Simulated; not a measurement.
# SrMoP2O8, r2SCAN: a self-consistent calculation at fixed positions

Program: an electronic-structure code (development build), plane waves with its own PAW datasets. The cell is disordered. It was generated, and needn't be a real material.

## Input

Lengths are in Å, energies in eV and positions fractional. Keys for the starting density, mixing and convergence are left out.

```yaml
crystal:
  lattice:
    - [5.478013, 0.33096, -0.276049]
    - [-0.418592, 5.231792, -0.170589]
    - [0.840587, -0.061428, 6.158467]
  atoms:
    - { symbol: Sr, position: [0.780818, 0.670287, 0.505331] }
    - { symbol: Mo, position: [0.361641, 0.988178, 0.885587] }
    - { symbol: P, position: [0.048328, 0.179325, 0.258007] }
    - { symbol: P, position: [0.861299, 0.104082, 0.89625] }
    - { symbol: O, position: [0.316374, 0.430001, 0.430316] }
    - { symbol: O, position: [0.227878, 0.680608, 0.224479] }
    - { symbol: O, position: [0.458029, 0.46232, 0.040872] }
    - { symbol: O, position: [0.134162, 0.342283, 0.701996] }
    - { symbol: O, position: [0.026249, 0.634667, 0.897691] }
    - { symbol: O, position: [0.701802, 0.744412, 0.056152] }
    - { symbol: O, position: [0.649839, 0.241758, 0.208851] }
    - { symbol: O, position: [0.404079, 0.991857, 0.319277] }
kpoints:
  mp_grid: { grid: [4, 4, 3], shift: [0.0, 0.0, 0.0] }
magnetization:
  spin_polarized: false
scf:
  occupations: { method: tetrahedron }
  lower_state_search: "off"
hamiltonian:
  pseudopotentials: { kind: paw }
  xc: r2scan
basis:
  ecutwfc: 500
```

## Result

- Free energy: -14558.2938 eV per cell, -1213.1912 eV per atom (its zero depends on the PAW datasets)
- Valence electrons: 82
- k-points at the start of the run: 26
- Spin: not polarised

Electrons near each atom are the smooth valence density's integral over a sphere (radii in Å: Sr 1.40, Mo 1.40, P 1.39, O 0.95). The spheres may overlap, only waves up to 11 Å⁻¹ are summed, and the values aren't ionic charges.

| Atom | Electrons |
|---|---|
| Sr 1 | 7.89 |
| Mo 2 | 11.92 |
| P 3 | 3.97 |
| P 4 | 4.10 |
| O 5 | 5.30 |
| O 6 | 5.26 |
| O 7 | 5.24 |
| O 8 | 5.33 |
| O 9 | 5.28 |
| O 10 | 5.33 |
| O 11 | 5.34 |
| O 12 | 5.30 |

Long-wave Fourier components of the smooth valence density, as its integral over the cell times exp(-iG·r), in electrons:

| h k l | d, Å | Re | Im |
|---|---|---|---|
| 0 0 1 | 6.186 | 12.3 | -6.52 |
| 1 0 0 | 5.475 | -7.23 | -9.98 |
| 0 1 0 | 5.244 | -1.84 | 3.17 |
| 1 0 1 | 4.281 | -2.25 | 8.62 |
| 0 1 -1 | 4.105 | 6.75 | 0.91 |
| 1 0 -1 | 3.939 | -7.20 | -9.64 |
| 0 1 1 | 3.902 | 6.76 | 5.37 |
| 1 -1 0 | 3.812 | -2.32 | -3.60 |
| 1 1 0 | 3.762 | -12.2 | 0.88 |
| 1 -1 1 | 3.394 | -5.99 | -2.85 |
| 1 1 1 | 3.244 | 10.0 | -12.5 |
| 1 1 -1 | 3.185 | -0.30 | 10.6 |
| 1 -1 -1 | 3.115 | -5.62 | -5.88 |
| 0 0 2 | 3.093 | 1.27 | 9.33 |

This state isn't known to be the ground state.
